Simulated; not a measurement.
# CdAg2, r2SCAN0: a self-consistent calculation at fixed positions

Program: an electronic-structure code (development build), plane waves with its own PAW datasets. The cell is a known structure type with other elements put in, at an estimated volume, with no exact symmetry. It was generated, and needn't be a real material.

## Input

Lengths are in Å, energies in eV and positions fractional. Keys for the starting density, mixing and convergence are left out.

```yaml
crystal:
  lattice:
    - [2.35667078, 4.0721615, 0.00305961]
    - [-2.37767326, 4.08428654, -0.00404234]
    - [0.00492462, -0.0003929, 3.27614295]
  atoms:
    - { symbol: Cd, position: [0.97925, 0.052873, 0.955114] }
    - { symbol: Ag, position: [0.333496, 0.345473, 0.512337] }
    - { symbol: Ag, position: [0.687239, 0.675962, 0.500833] }
kpoints:
  mp_grid: { grid: [3, 3, 4], shift: [0, 0, 0] }
magnetization:
  spin_polarized: false
scf:
  occupations: { method: fermi_dirac }
hamiltonian:
  pseudopotentials: { kind: paw }
  xc: r2scan0
basis:
  ecutwfc: 500
```

## Result

The hybrid ran on the mesh above. Its free energy and density were then corrected to a 5×5×6 mesh, by adding the change that an r2SCAN run showed between the two meshes.

- Free energy: -23474.3585 eV per cell, -7824.7862 eV per atom (its zero depends on the PAW datasets)
- Valence electrons: 58
- k-points at the start of the run: 19
- Spin: not polarised

Electrons near each atom are the smooth valence density's integral over a sphere (radii in Å: Cd 1.40, Ag 1.40). The spheres may overlap, only waves up to 11 Å⁻¹ are summed, and the values aren't ionic charges.

| Atom | Electrons |
|---|---|
| Cd 1 | 18.61 |
| Ag 2 | 18.06 |
| Ag 3 | 18.06 |

Long-wave Fourier components of the smooth valence density, as its integral over the cell times exp(-iG·r), in electrons:

| h k l | d, Å | Re | Im |
|---|---|---|---|
| 0 1 0 | 4.104 | -0.30 | -4.17 |
| 1 0 0 | 4.085 | 2.38 | 2.95 |
| 1 1 0 | 4.078 | -0.83 | -1.00 |
| 0 0 1 | 3.276 | -13.2 | 5.09 |
| 0 1 -1 | 2.564 | 20.3 | -7.15 |
| 1 0 1 | 2.559 | 21.4 | 3.65 |
| 0 1 1 | 2.557 | 23.8 | -1.89 |
| 1 1 -1 | 2.554 | 23.2 | -6.70 |
| 1 1 1 | 2.554 | 23.1 | -1.02 |
| 1 0 -1 | 2.553 | 20.8 | -2.02 |
| 1 -1 0 | 2.367 | 30.4 | 5.01 |
| 1 2 0 | 2.363 | 29.6 | -9.72 |
| 2 1 0 | 2.353 | 30.9 | -4.77 |
| 0 2 0 | 2.052 | -0.80 | -4.79 |

This state isn't known to be the ground state.
